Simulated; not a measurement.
# Ti7Ru7, a composed functional: a self-consistent calculation at fixed positions

Program: an electronic-structure code (development build), plane waves with its own PAW datasets. The cell is a slab in vacuum. It was generated, and needn't be a real material.

## Input

Lengths are in Å, energies in eV and positions fractional. Keys for the starting density, mixing and convergence are left out.

```yaml
crystal:
  lattice:
    - [4.23293, 0.0, 0.0]
    - [-0.015082, 3.014357, 0.0]
    - [0.0, 0.0, 29.85704571]
  atoms:
    - { symbol: Ti, position: [0.755879, 0.485514, 0.28468992] }
    - { symbol: Ti, position: [0.249513, 0.504892, 0.35871825] }
    - { symbol: Ti, position: [0.750181, 0.48895, 0.42932223] }
    - { symbol: Ti, position: [0.259214, 0.488541, 0.49885632] }
    - { symbol: Ti, position: [0.753341, 0.496942, 0.57099471] }
    - { symbol: Ti, position: [0.244496, 0.481147, 0.63956958] }
    - { symbol: Ti, position: [0.768894, 0.496564, 0.71467367] }
    - { symbol: Ru, position: [0.25189, 0.988512, 0.28655134] }
    - { symbol: Ru, position: [0.756456, 0.013342, 0.3568149] }
    - { symbol: Ru, position: [0.259231, 0.989985, 0.42999637] }
    - { symbol: Ru, position: [0.760571, 0.005121, 0.50030772] }
    - { symbol: Ru, position: [0.255789, 0.985355, 0.56998519] }
    - { symbol: Ru, position: [0.746115, 0.991089, 0.64040135] }
    - { symbol: Ru, position: [0.269345, 0.99365, 0.71531008] }
kpoints:
  mp_grid: { grid: [4, 6, 1], shift: [0.0, 0.0, 0.0] }
magnetization:
  spin_polarized: false
scf:
  occupations: { method: fermi_dirac, width: 0.0109 }
  lower_state_search: "off"
hamiltonian:
  pseudopotentials: { kind: paw }
  xc: { exchange: { rpw86: 0.81, pbe: 0.19 }, correlation: pbe }
efield:
  axis: 3
  dipole_correction: true
basis:
  ecutwfc: 420
```

## Result

- Free energy: -59015.1994 eV per cell, -4215.3714 eV per atom (its zero depends on the PAW datasets)
- Energy extrapolated to zero smearing: -59015.1983 eV per cell
- Valence electrons: 196
- k-points at the start of the run: 14
- Spin: not polarised

Electrons near each atom are the smooth valence density's integral over a sphere (radii in Å: Ti 1.40, Ru 1.40). The spheres may overlap, only waves up to 11 Å⁻¹ are summed, and the values aren't ionic charges.

| Atom | Electrons |
|---|---|
| Ti 1 | 11.12 |
| Ti 2 | 11.42 |
| Ti 3 | 11.45 |
| Ti 4 | 11.51 |
| Ti 5 | 11.51 |
| Ti 6 | 11.40 |
| Ti 7 | 11.08 |
| Ru 8 | 15.24 |
| Ru 9 | 15.44 |
| Ru 10 | 15.50 |
| Ru 11 | 15.50 |
| Ru 12 | 15.51 |
| Ru 13 | 15.45 |
| Ru 14 | 15.18 |

Long-wave Fourier components of the smooth valence density, as its integral over the cell times exp(-iG·r), in electrons:

| h k l | d, Å | Re | Im |
|---|---|---|---|
| 0 0 1 | 29.857 | -126 | -0.26 |
| 0 0 2 | 14.928 | 1.60 | 0.17 |
| 0 0 3 | 9.952 | 40.5 | 0.65 |
| 0 0 4 | 7.464 | 0.76 | -1.48 |
| 0 0 5 | 5.971 | -25.6 | 0.74 |
| 0 0 6 | 4.976 | -1.84 | 1.69 |
| 0 0 7 | 4.265 | 21.6 | -3.38 |
| 1 0 0 | 4.233 | -0.36 | -3.30 |
| 1 0 1 | 4.191 | 0.25 | -0.60 |
| 1 0 -1 | 4.191 | 0.31 | 1.02 |
| 1 0 2 | 4.072 | 0.34 | 3.45 |
| 1 0 -2 | 4.072 | -0.80 | 2.70 |
| 1 0 3 | 3.895 | -0.55 | 1.13 |
| 1 0 -3 | 3.895 | 1.17 | -0.30 |

This state isn't known to be the ground state.
